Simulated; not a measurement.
# Bi2Cl4V2Se2, PBE +U: a self-consistent calculation at fixed positions

Program: an electronic-structure code (development build), plane waves with its own PAW datasets. The cell is a known structure type with other elements put in, at an estimated volume. It was generated, and needn't be a real material.

## Input

Lengths are in Å, energies in eV and positions fractional. Keys for the starting density, mixing and convergence are left out.

```yaml
crystal:
  lattice:
    - [3.975443, 0.0, 0.0]
    - [1.987721, -6.403378, 0.0]
    - [0.0, 0.0, -8.610955]
  atoms:
    - { symbol: Bi, position: [0.2997, 0.4006, 0.75] }
    - { symbol: Bi, position: [0.7003, 0.5994, 0.25] }
    - { symbol: Cl, position: [0.35239, 0.29522, 0.43825] }
    - { symbol: Cl, position: [0.64761, 0.70478, 0.93825] }
    - { symbol: Cl, position: [0.64761, 0.70478, 0.56175] }
    - { symbol: Cl, position: [0.35239, 0.29522, 0.06175] }
    - { symbol: V, position: [0.0, 0.0, 0.5], spin: 2.0 }
    - { symbol: V, position: [0.0, 0.0, 0.0], spin: 2.0 }
    - { symbol: Se, position: [0.93727, 0.12546, 0.75] }
    - { symbol: Se, position: [0.06273, 0.87454, 0.25] }
kpoints:
  mp_grid: { grid: [5, 3, 2], shift: [0.0, 0.0, 0.5] }
magnetization:
  spin_polarized: true
scf:
  occupations: { method: fermi_dirac, width: 0.0168 }
hamiltonian:
  pseudopotentials: { kind: paw }
  xc: pbe
  hubbard:
    sites: [{ species: V, l: d, u_eff: 3.5 }]
    projectors: all-electron-ortho-atomic
basis:
  ecutwfc: 420
```

## Result

- Free energy: -45873.5542 eV per cell, -4587.3554 eV per atom (its zero depends on the PAW datasets)
- Energy extrapolated to zero smearing: -45873.5529 eV per cell
- Valence electrons: 116
- k-points at the start of the run: 8
- Spin: collinear
- Total spin moment of the cell: about 7.2 μB

Electrons near each atom are the smooth valence density's integral over a sphere (radii in Å: Bi 1.40, Cl 1.28, V 1.40, Se 1.40). The spheres may overlap, only waves up to 11 Å⁻¹ are summed, and the values aren't ionic charges. The spin moments are the program's own, from other spheres that don't overlap.

| Atom | Electrons | Spin moment, μB |
|---|---|---|
| Bi 1 | 12.76 | 0.09 |
| Bi 2 | 12.76 | 0.09 |
| Cl 3 | 6.22 | 0.02 |
| Cl 4 | 6.22 | 0.02 |
| Cl 5 | 6.22 | 0.02 |
| Cl 6 | 6.22 | 0.02 |
| V 7 | 12.14 | 2.53 |
| V 8 | 12.14 | 2.53 |
| Se 9 | 15.45 | -0.04 |
| Se 10 | 15.45 | -0.04 |

Long-wave Fourier components of the smooth valence density, as its integral over the cell times exp(-iG·r), in electrons:

| h k l | d, Å | Re | Im |
|---|---|---|---|
| 0 1 0 | 6.403 | 16.4 | 0.00 |
| 0 1 1 | 5.138 | 25.1 | 0.00 |
| 0 1 -1 | 5.138 | -25.1 | 0.00 |
| 0 0 2 | 4.306 | -12.6 | 0.00 |
| 1 1 0 | 3.797 | 25.4 | 0.00 |
| 1 0 0 | 3.797 | 25.4 | 0.00 |
| 0 1 2 | 3.573 | 13.1 | 0.00 |
| 0 1 -2 | 3.573 | 13.1 | 0.00 |
| 1 0 1 | 3.474 | 2.95 | 0.00 |
| 1 0 -1 | 3.474 | -2.95 | 0.00 |
| 1 1 1 | 3.474 | -2.94 | 0.00 |
| 1 1 -1 | 3.474 | 2.94 | 0.00 |
| 0 2 0 | 3.202 | 9.77 | 0.00 |
| 0 2 1 | 3.001 | 9.98 | 0.00 |

This state isn't known to be the ground state.
